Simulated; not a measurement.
# WO4, r2SCAN: a self-consistent calculation at fixed positions

Program: an electronic-structure code (development build), plane waves with its own PAW datasets. The system is an isolated atom, molecule or cluster in a periodic box.

## Input

Lengths are in Å, energies in eV and positions fractional. Keys for the starting density, mixing and convergence are left out.

```yaml
crystal:
  lattice:
    - [11.978489, 0.0, 0.0]
    - [0.0, 12.714756, 0.0]
    - [0.0, 0.0, 12.711739]
  atoms:
    - { symbol: W, position: [0.502800473, 0.493101444, 0.505355923] }
    - { symbol: O, position: [0.609089179, 0.495100251, 0.631638055] }
    - { symbol: O, position: [0.390910821, 0.368274551, 0.526738567] }
    - { symbol: O, position: [0.589979553, 0.469521258, 0.368361945] }
    - { symbol: O, position: [0.422292044, 0.631725449, 0.502526796] }
kpoints:
  mp_grid: { grid: [1, 1, 1], shift: [0.0, 0.0, 0.0] }
magnetization:
  spin_polarized: false
scf:
  occupations: { method: fermi_dirac }
  lower_state_search: "off"
hamiltonian:
  pseudopotentials: { kind: paw }
  xc: r2scan
total_charge: 1
basis:
  ecutwfc: 500
```

## Result

- Free energy: -12650.2424 eV per cell, -2530.0485 eV per atom (its zero depends on the PAW datasets)
- Energy extrapolated to zero smearing: -12650.0173 eV per cell
- Valence electrons: 37
- k-points at the start of the run: 1
- Spin: not polarised

Electrons near each atom are the smooth valence density's integral over a sphere (radii in Å: W 1.40, O 0.95). The spheres may overlap, only waves up to 11 Å⁻¹ are summed, and the values aren't ionic charges.

| Atom | Electrons |
|---|---|
| W 1 | 12.04 |
| O 2 | 5.25 |
| O 3 | 5.22 |
| O 4 | 5.25 |
| O 5 | 5.28 |

Long-wave Fourier components of the smooth valence density, as its integral over the cell times exp(-iG·r), in electrons:

| h k l | d, Å | Re | Im |
|---|---|---|---|
| 0 1 0 | 12.715 | -32.1 | -1.83 |
| 0 0 1 | 12.712 | -32.1 | 1.50 |
| 1 0 0 | 11.979 | -31.7 | 0.61 |
| 0 1 1 | 8.990 | 27.5 | 0.11 |
| 0 1 -1 | 8.990 | 27.5 | 2.51 |
| 1 1 0 | 8.719 | 27.7 | -1.50 |
| 1 -1 0 | 8.719 | 27.6 | -3.70 |
| 1 0 1 | 8.718 | 28.0 | 0.60 |
| 1 0 -1 | 8.718 | 27.5 | 2.47 |
| 1 1 1 | 7.190 | -23.7 | -0.28 |
| 1 1 -1 | 7.190 | -23.9 | -0.19 |
| 1 -1 1 | 7.190 | -24.2 | 2.61 |
| 1 -1 -1 | 7.190 | -24.0 | -0.31 |
| 0 2 0 | 6.357 | 20.9 | 3.37 |

This state isn't known to be the ground state.
